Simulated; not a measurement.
# As2Mn2Rb2, PBE0: a self-consistent calculation at fixed positions

Program: an electronic-structure code (development build), plane waves with its own PAW datasets. The cell matches entry 1521904 of the Crystallography Open Database, at 1.006 times its volume per atom.

## Input

Lengths are in Å, energies in eV and positions fractional. Keys for the starting density, mixing and convergence are left out.

```yaml
crystal:
  lattice:
    - [4.408751, 0.0, 0.0]
    - [0.0, 4.408751, 0.0]
    - [0.0, 0.0, 8.080039]
  atoms:
    - { symbol: As, position: [0.0, 0.5, 0.1884] }
    - { symbol: As, position: [0.5, 0.0, 0.8116] }
    - { symbol: Mn, position: [0.0, 0.0, 0.0], spin: 4.5 }
    - { symbol: Mn, position: [0.5, 0.5, 0.0], spin: -4.5 }
    - { symbol: Rb, position: [0.0, 0.5, 0.6434] }
    - { symbol: Rb, position: [0.5, 0.0, 0.3566] }
kpoints:
  mp_grid: { grid: [4, 4, 3], shift: [0, 0, 0] }
magnetization:
  spin_polarized: true
scf:
  occupations: { method: gaussian, width: 0.2616 }
hamiltonian:
  pseudopotentials: { kind: paw }
  xc: pbe0
basis:
  ecutwfc: 420
```

## Result

- Free energy: -24053.9946 eV per cell, -4008.9991 eV per atom (its zero depends on the PAW datasets)
- Energy extrapolated to zero smearing: -24053.9946 eV per cell
- Valence electrons: 78
- k-points at the start of the run: 12
- Spin: collinear
- Total spin moment of the cell: about 0.0 μB

Electrons near each atom are the smooth valence density's integral over a sphere (radii in Å: As 1.40, Mn 1.40, Rb 1.40). The spheres may overlap, only waves up to 11 Å⁻¹ are summed, and the values aren't ionic charges. The spin moments are the program's own, from other spheres that don't overlap.

| Atom | Electrons | Spin moment, μB |
|---|---|---|
| As 1 | 14.18 | 0.00 |
| As 2 | 14.18 | 0.00 |
| Mn 3 | 13.95 | 4.37 |
| Mn 4 | 13.95 | -4.37 |
| Rb 5 | 7.50 | 0.00 |
| Rb 6 | 7.50 | 0.00 |

Long-wave Fourier components of the smooth valence density, as the integral over the cell of the density times exp(-iG·r), in electrons:

| h k l | d, Å | Re | Im |
|---|---|---|---|
| 0 0 1 | 8.080 | 29.2 | 0.00 |
| 0 0 2 | 4.040 | 3.95 | 0.00 |
| 0 1 1 | 3.870 | 0.00 | 13.3 |
| 0 1 -1 | 3.870 | 0.00 | -13.3 |
| 1 0 1 | 3.870 | 0.00 | -13.3 |
| 1 0 -1 | 3.870 | 0.00 | 13.3 |
| 1 1 0 | 3.118 | -8.50 | 0.00 |
| 1 -1 0 | 3.118 | -8.50 | 0.00 |
| 0 1 2 | 2.979 | 0.00 | 22.0 |
| 0 1 -2 | 2.979 | 0.00 | -22.0 |
| 1 0 2 | 2.979 | 0.00 | -22.0 |
| 1 0 -2 | 2.979 | 0.00 | 22.0 |
| 1 1 1 | 2.909 | 17.8 | 0.00 |
| 1 1 -1 | 2.909 | 17.8 | 0.00 |

This state isn't known to be the ground state.
